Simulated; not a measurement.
# SnF2N2H4, r2SCAN: a self-consistent calculation at fixed positions

Program: an electronic-structure code (development build), plane waves with its own PAW datasets. The cell is strained, with displaced atoms. It was generated, and needn't be a real material.

## Input

Lengths are in Å, energies in eV and positions fractional. Keys for the starting density, mixing and convergence are left out.

```yaml
crystal:
  lattice:
    - [-0.008817, 3.274023, -0.048316]
    - [5.383345, -1.651522, 0.025259]
    - [1.372432, 0.068463, -4.908891]
  atoms:
    - { symbol: Sn, position: [0.001792, 0.999008, 0.998755] }
    - { symbol: F, position: [0.886517, 0.762932, 0.749442] }
    - { symbol: F, position: [0.115562, 0.236245, 0.246911] }
    - { symbol: "N", position: [0.602302, 0.213037, 0.769477] }
    - { symbol: "N", position: [0.395199, 0.785308, 0.231953] }
    - { symbol: H, position: [0.607453, 0.223996, 0.564934] }
    - { symbol: H, position: [0.390861, 0.782191, 0.433701] }
    - { symbol: H, position: [0.704805, 0.404778, 0.772959] }
    - { symbol: H, position: [0.2977, 0.599482, 0.223684] }
kpoints:
  mp_grid: { grid: [6, 4, 4], shift: [0.0, 0.0, 0.0] }
magnetization:
  spin_polarized: false
scf:
  occupations: { method: fermi_dirac }
  lower_state_search: "off"
hamiltonian:
  pseudopotentials: { kind: paw }
  xc: r2scan
basis:
  ecutwfc: 500
```

## Result

- Free energy: -8495.3646 eV per cell, -943.9294 eV per atom (its zero depends on the PAW datasets)
- Energy extrapolated to zero smearing: -8495.3646 eV per cell
- Valence electrons: 42
- k-points at the start of the run: 52
- Spin: not polarised

Electrons near each atom are the smooth valence density's integral over a sphere (radii in Å: Sn 1.40, F 0.96, N 1.02, H 0.66). The spheres may overlap, only waves up to 11 Å⁻¹ are summed, and the values aren't ionic charges.

| Atom | Electrons |
|---|---|
| Sn 1 | 12.57 |
| F 2 | 6.74 |
| F 3 | 6.74 |
| N 4 | 5.36 |
| N 5 | 5.38 |
| H 6 | 0.93 |
| H 7 | 0.93 |
| H 8 | 0.91 |
| H 9 | 0.96 |

Long-wave Fourier components of the smooth valence density, as its integral over the cell times exp(-iG·r), in electrons:

| h k l | d, Å | Re | Im |
|---|---|---|---|
| 0 1 0 | 5.180 | 13.2 | 0.09 |
| 0 0 1 | 4.908 | 10.8 | 0.07 |
| 0 1 1 | 4.167 | 6.86 | -0.04 |
| 0 1 -1 | 3.163 | 11.3 | -0.14 |
| 1 -1 0 | 3.133 | 9.70 | -0.25 |
| 1 0 0 | 3.109 | 9.83 | -0.20 |
| 1 0 1 | 2.766 | -4.48 | -0.07 |
| 1 -1 -1 | 2.707 | -4.99 | -0.06 |
| 0 2 1 | 2.598 | 7.59 | 0.12 |
| 0 2 0 | 2.590 | -8.99 | 0.01 |
| 1 -1 1 | 2.579 | 19.1 | -0.02 |
| 1 0 -1 | 2.506 | 18.1 | -0.23 |
| 0 1 2 | 2.492 | 6.27 | 0.13 |
| 0 0 2 | 2.454 | -8.87 | -0.08 |

This state isn't known to be the ground state.
